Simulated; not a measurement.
# In2Be2Na3Zn4As3, r2SCAN: a self-consistent calculation at fixed positions

Program: an electronic-structure code (development build), plane waves with its own PAW datasets. The cell is a stack of two films. It was generated, and needn't be a real material.

## Input

Lengths are in Å, energies in eV and positions fractional. Keys for the starting density, mixing and convergence are left out.

```yaml
crystal:
  lattice:
    - [9.670153, -0.029335, -0.210574]
    - [-0.355439, -4.10936, -0.017323]
    - [-0.167378, 0.050182, 7.941013]
  atoms:
    - { symbol: In, position: [0.951954, 0.65913, 0.324569] }
    - { symbol: In, position: [0.441835, 0.648851, 0.061746] }
    - { symbol: Be, position: [0.444087, 0.619945, 0.328636] }
    - { symbol: Be, position: [0.951258, 0.614686, 0.072265] }
    - { symbol: Na, position: [0.714925, 0.164346, 0.195911] }
    - { symbol: Na, position: [0.207793, 0.139395, 0.209819] }
    - { symbol: Na, position: [0.330658, 0.313893, 0.523398] }
    - { symbol: Zn, position: [0.088747, 0.221931, 0.796817] }
    - { symbol: Zn, position: [0.53459, 0.915363, 0.692628] }
    - { symbol: Zn, position: [0.709266, 0.511846, 0.889723] }
    - { symbol: Zn, position: [0.931497, 0.607486, 0.596121] }
    - { symbol: As, position: [0.485764, 0.387443, 0.854298] }
    - { symbol: As, position: [0.134126, 0.734126, 0.646219] }
    - { symbol: As, position: [0.825109, 0.070262, 0.752025] }
kpoints:
  mp_grid: { grid: [2, 5, 3], shift: [0.0, 0.5, 0.0] }
magnetization:
  spin_polarized: false
scf:
  occupations: { method: methfessel_paxton, width: 0.0704 }
  lower_state_search: "off"
hamiltonian:
  pseudopotentials: { kind: paw }
  xc: r2scan
basis:
  ecutwfc: 500
```

## Result

- Free energy: -43762.2473 eV per cell, -3125.8748 eV per atom (its zero depends on the PAW datasets)
- Energy extrapolated to zero smearing: -43762.2478 eV per cell
- Valence electrons: 150
- k-points at the start of the run: 16
- Spin: not polarised

Electrons near each atom are the smooth valence density's integral over a sphere (radii in Å: In 1.40, Be 1.31, Na 1.40, Zn 1.40, As 1.40). The spheres may overlap, only waves up to 11 Å⁻¹ are summed, and the values aren't ionic charges.

| Atom | Electrons |
|---|---|
| In 1 | 11.83 |
| In 2 | 12.07 |
| Be 3 | 1.65 |
| Be 4 | 1.73 |
| Na 5 | 8.23 |
| Na 6 | 8.24 |
| Na 7 | 8.41 |
| Zn 8 | 11.25 |
| Zn 9 | 11.13 |
| Zn 10 | 11.48 |
| Zn 11 | 12.07 |
| As 12 | 14.89 |
| As 13 | 14.51 |
| As 14 | 14.08 |

Long-wave Fourier components of the smooth valence density, as its integral over the cell times exp(-iG·r), in electrons:

| h k l | d, Å | Re | Im |
|---|---|---|---|
| 1 0 0 | 9.630 | 4.35 | 4.88 |
| 0 0 1 | 7.935 | 1.68 | 39.1 |
| 1 0 -1 | 6.260 | -19.2 | 11.2 |
| 1 0 1 | 5.997 | -32.6 | 9.90 |
| 2 0 0 | 4.815 | 15.3 | 2.77 |
| 2 0 -1 | 4.199 | -12.2 | -19.7 |
| 0 1 0 | 4.110 | -13.4 | -0.66 |
| 2 0 1 | 4.039 | 7.28 | 6.08 |
| 0 0 2 | 3.967 | -31.8 | -9.68 |
| 1 -1 0 | 3.900 | 5.51 | -7.43 |
| 1 0 -2 | 3.726 | -1.83 | -5.04 |
| 1 1 0 | 3.671 | 2.44 | 10.7 |
| 0 1 -1 | 3.668 | -8.06 | -13.8 |
| 0 1 1 | 3.631 | -3.53 | -13.2 |

This state isn't known to be the ground state.
